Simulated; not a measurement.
# N2Cs, PBE: a self-consistent calculation at fixed positions

Program: an electronic-structure code (development build), plane waves with its own PAW datasets. The cell is a known structure type with other elements put in, at an estimated volume. It was generated, and needn't be a real material.

## Input

Lengths are in Å, energies in eV and positions fractional. Keys for the starting density, mixing and convergence are left out.

```yaml
crystal:
  lattice:
    - [0.0, 3.008569, 3.008569]
    - [3.008569, 0.0, 3.008569]
    - [3.008569, 3.008569, 0.0]
  atoms:
    - { symbol: "N", position: [0.25, 0.25, 0.25] }
    - { symbol: "N", position: [0.75, 0.75, 0.75] }
    - { symbol: Cs, position: [0.0, 0.0, 0.0] }
kpoints:
  mp_grid: { grid: [5, 5, 5], shift: [0.0, 0.0, 0.0] }
magnetization:
  spin_polarized: false
scf:
  occupations: { method: fermi_dirac, width: 0.0549 }
  lower_state_search: "off"
hamiltonian:
  pseudopotentials: { kind: paw }
  xc: pbe
basis:
  ecutwfc: 420
```

## Result

- Free energy: -6428.7836 eV per cell, -2142.9279 eV per atom (its zero depends on the PAW datasets)
- Energy extrapolated to zero smearing: -6428.7646 eV per cell
- Valence electrons: 19
- k-points at the start of the run: 10
- Spin: not polarised

Electrons near each atom are the smooth valence density's integral over a sphere (radii in Å: N 1.02, Cs 1.40). The spheres may overlap, only waves up to 11 Å⁻¹ are summed, and the values aren't ionic charges.

| Atom | Electrons |
|---|---|
| N 1 | 4.33 |
| N 2 | 4.33 |
| Cs 3 | 6.69 |

Long-wave Fourier components of the smooth valence density, as its integral over the cell times exp(-iG·r), in electrons:

| h k l | d, Å | Re | Im |
|---|---|---|---|
| 0 0 1 | 3.474 | 3.83 | 0.00 |
| 0 1 0 | 3.474 | 3.83 | 0.00 |
| 1 0 0 | 3.474 | 3.83 | 0.00 |
| 1 1 1 | 3.474 | 3.83 | 0.00 |
| 0 1 1 | 3.009 | -3.68 | 0.00 |
| 1 0 1 | 3.009 | -3.68 | 0.00 |
| 1 1 0 | 3.009 | -3.68 | 0.00 |
| 0 1 -1 | 2.127 | 5.20 | 0.00 |
| 1 0 -1 | 2.127 | 5.20 | 0.00 |
| 1 1 2 | 2.127 | 5.20 | 0.00 |
| 1 2 1 | 2.127 | 5.20 | 0.00 |
| 1 -1 0 | 2.127 | 5.20 | 0.00 |
| 2 1 1 | 2.127 | 5.20 | 0.00 |
| 0 1 2 | 1.814 | 0.16 | 0.00 |

This state isn't known to be the ground state.
